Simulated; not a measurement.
# Ni4Si2O8, PBE +U: a self-consistent calculation at fixed positions

Program: an electronic-structure code (development build), plane waves with its own PAW datasets. The cell matches entry 9005830 of the Crystallography Open Database, at 0.986 times its volume per atom.

## Input

Lengths are in Å, energies in eV and positions fractional. Keys for the starting density, mixing and convergence are left out.

```yaml
crystal:
  lattice:
    - [0.0, 4.02496409, 4.02496409]
    - [4.02496409, 0.0, 4.02496409]
    - [4.02496409, 4.02496409, 0.0]
  atoms:
    - { symbol: Ni, position: [0.625, 0.625, 0.625], spin: 2.0 }
    - { symbol: Ni, position: [0.125, 0.625, 0.625], spin: 2.0 }
    - { symbol: Ni, position: [0.625, 0.625, 0.125], spin: 2.0 }
    - { symbol: Ni, position: [0.625, 0.125, 0.625], spin: 2.0 }
    - { symbol: Si, position: [0.0, 0.0, 0.0] }
    - { symbol: Si, position: [0.25, 0.25, 0.25] }
    - { symbol: O, position: [0.3678, 0.3678, 0.3678] }
    - { symbol: O, position: [0.3534, 0.8822, 0.8822] }
    - { symbol: O, position: [0.3678, 0.3678, 0.8966] }
    - { symbol: O, position: [0.8822, 0.3534, 0.8822] }
    - { symbol: O, position: [0.8966, 0.3678, 0.3678] }
    - { symbol: O, position: [0.8822, 0.8822, 0.8822] }
    - { symbol: O, position: [0.3678, 0.8966, 0.3678] }
    - { symbol: O, position: [0.8822, 0.8822, 0.3534] }
kpoints:
  mp_grid: { grid: [4, 4, 4], shift: [0.0, 0.0, 0.0] }
magnetization:
  spin_polarized: true
scf:
  occupations: { method: gaussian, width: 0.2185 }
hamiltonian:
  pseudopotentials: { kind: paw }
  xc: pbe
  hubbard:
    projectors: all-electron-ortho-atomic
    sites: [{ species: Ni, l: d, u_eff: 4.74 }]
basis:
  ecutwfc: 420
```

## Result

- Free energy: -29167.8386 eV per cell, -2083.4170 eV per atom (its zero depends on the PAW datasets)
- Energy extrapolated to zero smearing: -29167.8386 eV per cell
- Valence electrons: 128
- k-points at the start of the run: 8
- Spin: collinear
- Total spin moment of the cell: about 8.0 μB

Electrons near each atom are the smooth valence density's integral over a sphere (radii in Å: Ni 1.38, Si 1.40, O 0.95). The spheres may overlap, only waves up to 11 Å⁻¹ are summed, and the values aren't ionic charges. The spin moments are the program's own, from other spheres that don't overlap.

| Atom | Electrons | Spin moment, μB |
|---|---|---|
| Ni 1 | 17.61 | 1.68 |
| Ni 2 | 17.61 | 1.68 |
| Ni 3 | 17.61 | 1.68 |
| Ni 4 | 17.61 | 1.68 |
| Si 5 | 6.94 | 0.01 |
| Si 6 | 6.94 | 0.01 |
| O 7 | 5.88 | 0.11 |
| O 8 | 5.88 | 0.11 |
| O 9 | 5.88 | 0.11 |
| O 10 | 5.88 | 0.11 |
| O 11 | 5.88 | 0.11 |
| O 12 | 5.88 | 0.11 |
| O 13 | 5.88 | 0.11 |
| O 14 | 5.88 | 0.11 |

Long-wave Fourier components of the smooth valence density, as its integral over the cell times exp(-iG·r), in electrons:

| h k l | d, Å | Re | Im |
|---|---|---|---|
| 0 0 1 | 4.648 | -17.9 | 17.9 |
| 0 1 0 | 4.648 | -17.9 | 17.9 |
| 1 0 0 | 4.648 | -17.9 | 17.9 |
| 1 1 1 | 4.648 | -17.9 | -17.9 |
| 0 1 -1 | 2.846 | 1.76 | 0.00 |
| 1 0 -1 | 2.846 | 1.76 | 0.00 |
| 1 1 2 | 2.846 | 1.76 | 0.00 |
| 1 2 1 | 2.846 | 1.76 | 0.00 |
| 1 -1 0 | 2.846 | 1.76 | 0.00 |
| 2 1 1 | 2.846 | 1.76 | 0.00 |
| 0 1 2 | 2.427 | 17.9 | 17.9 |
| 0 2 1 | 2.427 | 17.9 | 17.9 |
| 1 0 2 | 2.427 | 17.9 | 17.9 |
| 1 1 -1 | 2.427 | 17.9 | -17.9 |

This state isn't known to be the ground state.
